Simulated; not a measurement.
# K2PtSe2, r2SCAN: a self-consistent calculation at fixed positions

Program: an electronic-structure code (development build), plane waves with its own PAW datasets. The cell is a known structure type with other elements put in, at an estimated volume. It was generated, and needn't be a real material.

## Input

Lengths are in Å, energies in eV and positions fractional. Keys for the starting density, mixing and convergence are left out.

```yaml
crystal:
  lattice:
    - [0.0, 0.0, 3.72591]
    - [4.862365, -3.674017, 1.862955]
    - [4.862365, 3.674017, -1.862955]
  atoms:
    - { symbol: K, position: [0.5, 0.692, 0.692] }
    - { symbol: K, position: [0.5, 0.308, 0.308] }
    - { symbol: Pt, position: [0.0, 0.0, 0.0] }
    - { symbol: Se, position: [0.716, 0.784, 0.216] }
    - { symbol: Se, position: [0.284, 0.216, 0.784] }
kpoints:
  mp_grid: { grid: [5, 3, 3], shift: [0.0, 0.0, 0.0] }
magnetization:
  spin_polarized: false
scf:
  occupations: { method: gaussian, width: 0.0451 }
  lower_state_search: "off"
hamiltonian:
  pseudopotentials: { kind: paw }
  xc: r2scan
basis:
  ecutwfc: 500
```

## Result

- Free energy: -26583.3304 eV per cell, -5316.6661 eV per atom (its zero depends on the PAW datasets)
- Energy extrapolated to zero smearing: -26583.3304 eV per cell
- Valence electrons: 68
- k-points at the start of the run: 16
- Spin: not polarised

Electrons near each atom are the smooth valence density's integral over a sphere (radii in Å: K 1.40, Pt 1.40, Se 1.40). The spheres may overlap, only waves up to 11 Å⁻¹ are summed, and the values aren't ionic charges.

| Atom | Electrons |
|---|---|
| K 1 | 7.84 |
| K 2 | 7.84 |
| Pt 3 | 17.17 |
| Se 4 | 15.23 |
| Se 5 | 15.23 |

Long-wave Fourier components of the smooth valence density, as its integral over the cell times exp(-iG·r), in electrons:

| h k l | d, Å | Re | Im |
|---|---|---|---|
| 0 0 1 | 5.863 | 16.5 | 0.00 |
| 0 1 0 | 5.863 | 16.5 | 0.00 |
| 0 1 1 | 4.862 | 31.7 | 0.00 |
| 0 1 -1 | 3.674 | 2.12 | 0.00 |
| 1 0 -1 | 3.479 | -7.60 | 0.00 |
| 1 1 0 | 3.479 | -7.60 | 0.00 |
| 1 0 0 | 3.323 | -3.89 | 0.00 |
| 1 1 -1 | 3.323 | -3.89 | 0.00 |
| 0 1 2 | 2.966 | 24.0 | 0.00 |
| 0 2 1 | 2.966 | 24.0 | 0.00 |
| 0 0 2 | 2.931 | -16.3 | 0.00 |
| 0 2 0 | 2.931 | -16.3 | 0.00 |
| 1 0 -2 | 2.744 | 12.6 | 0.00 |
| 1 1 1 | 2.744 | 12.6 | 0.00 |

This state isn't known to be the ground state.
